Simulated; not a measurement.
# H12B4, r2SCAN: a self-consistent calculation at fixed positions

Program: an electronic-structure code (development build), plane waves with its own PAW datasets. The cell is strained, with displaced atoms. It was generated, and needn't be a real material.

## Input

Lengths are in Å, energies in eV and positions fractional. Keys for the starting density, mixing and convergence are left out.

```yaml
crystal:
  lattice:
    - [4.474795, 0.006994, -0.024102]
    - [0.010324, 6.554105, -0.015393]
    - [-1.585926, -0.01556, 5.649731]
  atoms:
    - { symbol: H, position: [0.207854, 0.498512, 0.805931] }
    - { symbol: H, position: [0.275692, 0.009488, 0.693553] }
    - { symbol: H, position: [0.775147, 0.496783, 0.187849] }
    - { symbol: H, position: [0.735192, 0.002214, 0.297815] }
    - { symbol: H, position: [0.110395, 0.365369, 0.49942] }
    - { symbol: H, position: [0.396211, 0.873357, 0.035654] }
    - { symbol: H, position: [0.877404, 0.622242, 0.519196] }
    - { symbol: H, position: [0.630192, 0.125867, 0.972486] }
    - { symbol: H, position: [0.80859, 0.354144, 0.676045] }
    - { symbol: H, position: [0.701805, 0.855734, 0.81192] }
    - { symbol: H, position: [0.206125, 0.639917, 0.331804] }
    - { symbol: H, position: [0.306347, 0.140418, 0.160349] }
    - { symbol: B, position: [0.011711, 0.466657, 0.646933] }
    - { symbol: B, position: [0.496808, 0.96088, 0.854945] }
    - { symbol: B, position: [0.996326, 0.536143, 0.343631] }
    - { symbol: B, position: [0.517583, 0.039901, 0.15169] }
kpoints:
  mp_grid: { grid: [4, 3, 3], shift: [0.0, 0.5, 0.0] }
magnetization:
  spin_polarized: false
scf:
  occupations: { method: fermi_dirac, width: 0.0703 }
  lower_state_search: "off"
hamiltonian:
  pseudopotentials: { kind: paw }
  xc: r2scan
basis:
  ecutwfc: 500
```

## Result

- Free energy: -817.7287 eV per cell, -51.1080 eV per atom (its zero depends on the PAW datasets)
- Energy extrapolated to zero smearing: -817.7287 eV per cell
- Valence electrons: 24
- k-points at the start of the run: 19
- Spin: not polarised

Electrons near each atom are the smooth valence density's integral over a sphere (radii in Å: H 0.66, B 1.15). The spheres may overlap, only waves up to 11 Å⁻¹ are summed, and the values aren't ionic charges.

| Atom | Electrons |
|---|---|
| H 1 | 0.86 |
| H 2 | 0.78 |
| H 3 | 0.80 |
| H 4 | 0.84 |
| H 5 | 0.77 |
| H 6 | 0.76 |
| H 7 | 0.77 |
| H 8 | 0.75 |
| H 9 | 0.77 |
| H 10 | 0.77 |
| H 11 | 0.81 |
| H 12 | 0.82 |
| B 13 | 3.62 |
| B 14 | 3.38 |
| B 15 | 3.32 |
| B 16 | 3.53 |

Long-wave Fourier components of the smooth valence density, as its integral over the cell times exp(-iG·r), in electrons:

| h k l | d, Å | Re | Im |
|---|---|---|---|
| 0 1 0 | 6.554 | -0.01 | -0.14 |
| 0 0 1 | 5.641 | 0.08 | 0.10 |
| 1 0 0 | 4.302 | 0.14 | 0.24 |
| 0 1 -1 | 4.285 | 6.49 | 0.11 |
| 0 1 1 | 4.266 | 6.65 | -0.16 |
| 1 0 -1 | 3.992 | -7.30 | -0.03 |
| 1 1 0 | 3.599 | -9.36 | 0.18 |
| 1 -1 0 | 3.593 | -9.33 | 0.37 |
| 1 1 -1 | 3.417 | -1.70 | 0.43 |
| 1 -1 -1 | 3.402 | 1.52 | -0.13 |
| 0 2 0 | 3.277 | 8.01 | -0.15 |
| 1 0 1 | 3.041 | -4.91 | 0.39 |
| 0 2 -1 | 2.839 | 4.05 | 0.03 |
| 0 2 1 | 2.828 | -3.80 | -0.15 |

This state isn't known to be the ground state.
